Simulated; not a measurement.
# Hf2Pd6Ir8, a composed functional: a self-consistent calculation at fixed positions

Program: an electronic-structure code (development build), plane waves with its own PAW datasets. The cell is a known structure type with other elements put in, at an estimated volume. It was generated, and needn't be a real material.

## Input

Lengths are in Å, energies in eV and positions fractional. Keys for the starting density, mixing and convergence are left out.

```yaml
crystal:
  lattice:
    - [6.04103, 0.0, 0.0]
    - [0.0, 6.04103, 0.0]
    - [0.0, 0.0, 6.04103]
  atoms:
    - { symbol: Hf, position: [0.0, 0.0, 0.0] }
    - { symbol: Hf, position: [0.5, 0.5, 0.5] }
    - { symbol: Pd, position: [0.25, 0.0, 0.5] }
    - { symbol: Pd, position: [0.5, 0.75, 0.0] }
    - { symbol: Pd, position: [0.75, 0.0, 0.5] }
    - { symbol: Pd, position: [0.5, 0.25, 0.0] }
    - { symbol: Pd, position: [0.0, 0.5, 0.75] }
    - { symbol: Pd, position: [0.0, 0.5, 0.25] }
    - { symbol: Ir, position: [0.25, 0.25, 0.25] }
    - { symbol: Ir, position: [0.25, 0.75, 0.75] }
    - { symbol: Ir, position: [0.75, 0.75, 0.25] }
    - { symbol: Ir, position: [0.75, 0.25, 0.75] }
    - { symbol: Ir, position: [0.75, 0.75, 0.75] }
    - { symbol: Ir, position: [0.75, 0.25, 0.25] }
    - { symbol: Ir, position: [0.25, 0.25, 0.75] }
    - { symbol: Ir, position: [0.25, 0.75, 0.25] }
kpoints:
  mp_grid: { grid: [3, 3, 3], shift: [0.0, 0.0, 0.0] }
magnetization:
  spin_polarized: false
scf:
  occupations: { method: fermi_dirac }
  lower_state_search: "off"
hamiltonian:
  pseudopotentials: { kind: paw }
  xc:
    exchange: { pbe: { weight: 1.0, kappa: 0.478, mu: 0.1588 } }
    correlation: { pbe: { weight: 1.0, beta: 0.0338 } }
basis:
  ecutwfc: 420
```

## Result

- Free energy: -167738.0358 eV per cell, -10483.6272 eV per atom (its zero depends on the PAW datasets)
- Energy extrapolated to zero smearing: -167737.7108 eV per cell
- Valence electrons: 296
- k-points at the start of the run: 4
- Spin: not polarised

Electrons near each atom are the smooth valence density's integral over a sphere (radii in Å: Hf 1.40, Pd 1.40, Ir 1.40). The spheres may overlap, only waves up to 11 Å⁻¹ are summed, and the values aren't ionic charges.

| Atom | Electrons |
|---|---|
| Hf 1 | 24.65 |
| Hf 2 | 24.65 |
| Pd 3 | 19.28 |
| Pd 4 | 19.28 |
| Pd 5 | 19.28 |
| Pd 6 | 19.28 |
| Pd 7 | 19.28 |
| Pd 8 | 19.28 |
| Ir 9 | 17.28 |
| Ir 10 | 17.28 |
| Ir 11 | 17.28 |
| Ir 12 | 17.28 |
| Ir 13 | 17.28 |
| Ir 14 | 17.28 |
| Ir 15 | 17.28 |
| Ir 16 | 17.28 |

Long-wave Fourier components of the smooth valence density, as its integral over the cell times exp(-iG·r), in electrons:

| h k l | d, Å | Re | Im |
|---|---|---|---|
| 0 1 1 | 4.272 | 13.2 | 0.00 |
| 0 1 -1 | 4.272 | 13.2 | 0.00 |
| 1 0 1 | 4.272 | 13.2 | 0.00 |
| 1 0 -1 | 4.272 | 13.2 | 0.00 |
| 1 1 0 | 4.272 | 13.2 | 0.00 |
| 1 -1 0 | 4.272 | 13.2 | 0.00 |
| 0 0 2 | 3.021 | -21.9 | 0.00 |
| 0 2 0 | 3.021 | -21.9 | 0.00 |
| 2 0 0 | 3.021 | -21.9 | 0.00 |
| 0 1 2 | 2.702 | 42.4 | 0.00 |
| 0 1 -2 | 2.702 | 42.4 | 0.00 |
| 0 2 1 | 2.702 | -42.4 | 0.00 |
| 0 2 -1 | 2.702 | -42.4 | 0.00 |
| 1 0 2 | 2.702 | -42.4 | 0.00 |

This state isn't known to be the ground state.
